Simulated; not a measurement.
# Sn2Mg4NiCo2Mn, a composed functional: a self-consistent calculation at fixed positions

Program: an electronic-structure code (development build), plane waves with its own PAW datasets. The cell is a stack of two films. It was generated, and needn't be a real material.

## Input

Lengths are in Å, energies in eV and positions fractional. Keys for the starting density, mixing and convergence are left out.

```yaml
crystal:
  lattice:
    - [4.292332, 0.057637, -0.015869]
    - [2.096251, -3.675732, 0.025958]
    - [-0.045893, -0.113182, 12.629182]
  atoms:
    - { symbol: Sn, position: [0.841937, 0.220053, 0.175487] }
    - { symbol: Sn, position: [0.166259, 0.559364, 0.599064] }
    - { symbol: Mg, position: [0.159255, 0.5924, 0.273495] }
    - { symbol: Mg, position: [0.481758, 0.905458, 0.672169] }
    - { symbol: Mg, position: [0.491368, 0.88676, 0.096003] }
    - { symbol: Mg, position: [0.817653, 0.227125, 0.484844] }
    - { symbol: Ni, position: [0.434084, 0.667142, 0.952902] }
    - { symbol: Co, position: [0.055593, 0.391726, 0.920208] }
    - { symbol: Co, position: [0.409845, 0.682088, 0.804387] }
    - { symbol: Mn, position: [0.746757, 0.997034, 0.860811] }
kpoints:
  mp_grid: { grid: [5, 5, 2], shift: [0.5, 0.5, 0.0] }
magnetization:
  spin_polarized: false
scf:
  occupations: { method: cold, width: 0.0647 }
  lower_state_search: "off"
hamiltonian:
  pseudopotentials: { kind: paw }
  xc:
    exchange: { pbe: { weight: 1.0, kappa: 1.057, mu: 0.1228 } }
    correlation: { pbe: { weight: 1.0, beta: 0.0358 } }
basis:
  ecutwfc: 420
```

## Result

- Free energy: -39433.0569 eV per cell, -3943.3057 eV per atom (its zero depends on the PAW datasets)
- Energy extrapolated to zero smearing: -39433.0560 eV per cell
- Valence electrons: 135
- k-points at the start of the run: 26
- Spin: not polarised

Electrons near each atom are the smooth valence density's integral over a sphere (radii in Å: Sn 1.40, Mg 1.40, Ni 1.38, Co 1.39, Mn 1.40). The spheres may overlap, only waves up to 11 Å⁻¹ are summed, and the values aren't ionic charges.

| Atom | Electrons |
|---|---|
| Sn 1 | 12.50 |
| Sn 2 | 12.49 |
| Mg 3 | 8.93 |
| Mg 4 | 9.66 |
| Mg 5 | 9.40 |
| Mg 6 | 8.83 |
| Ni 7 | 18.41 |
| Co 8 | 16.52 |
| Co 9 | 17.41 |
| Mn 10 | 14.41 |

Long-wave Fourier components of the smooth valence density, as its integral over the cell times exp(-iG·r), in electrons:

| h k l | d, Å | Re | Im |
|---|---|---|---|
| 0 0 1 | 12.627 | 34.0 | 28.5 |
| 0 0 2 | 6.314 | 2.81 | 13.1 |
| 0 0 3 | 4.209 | -17.7 | 33.0 |
| 1 0 0 | 3.757 | -10.6 | -7.57 |
| 0 1 0 | 3.703 | -12.4 | 17.1 |
| 1 1 0 | 3.671 | 13.4 | -8.35 |
| 1 0 -1 | 3.616 | -22.4 | 16.9 |
| 1 0 1 | 3.586 | -4.83 | -17.9 |
| 0 1 1 | 3.571 | -20.5 | 9.07 |
| 0 1 -1 | 3.536 | 17.7 | 12.9 |
| 1 1 1 | 3.527 | 2.61 | -21.1 |
| 1 1 -1 | 3.522 | -3.68 | -13.8 |
| 1 0 -2 | 3.250 | 4.84 | -0.13 |
| 0 1 2 | 3.220 | -10.6 | -19.5 |

This state isn't known to be the ground state.
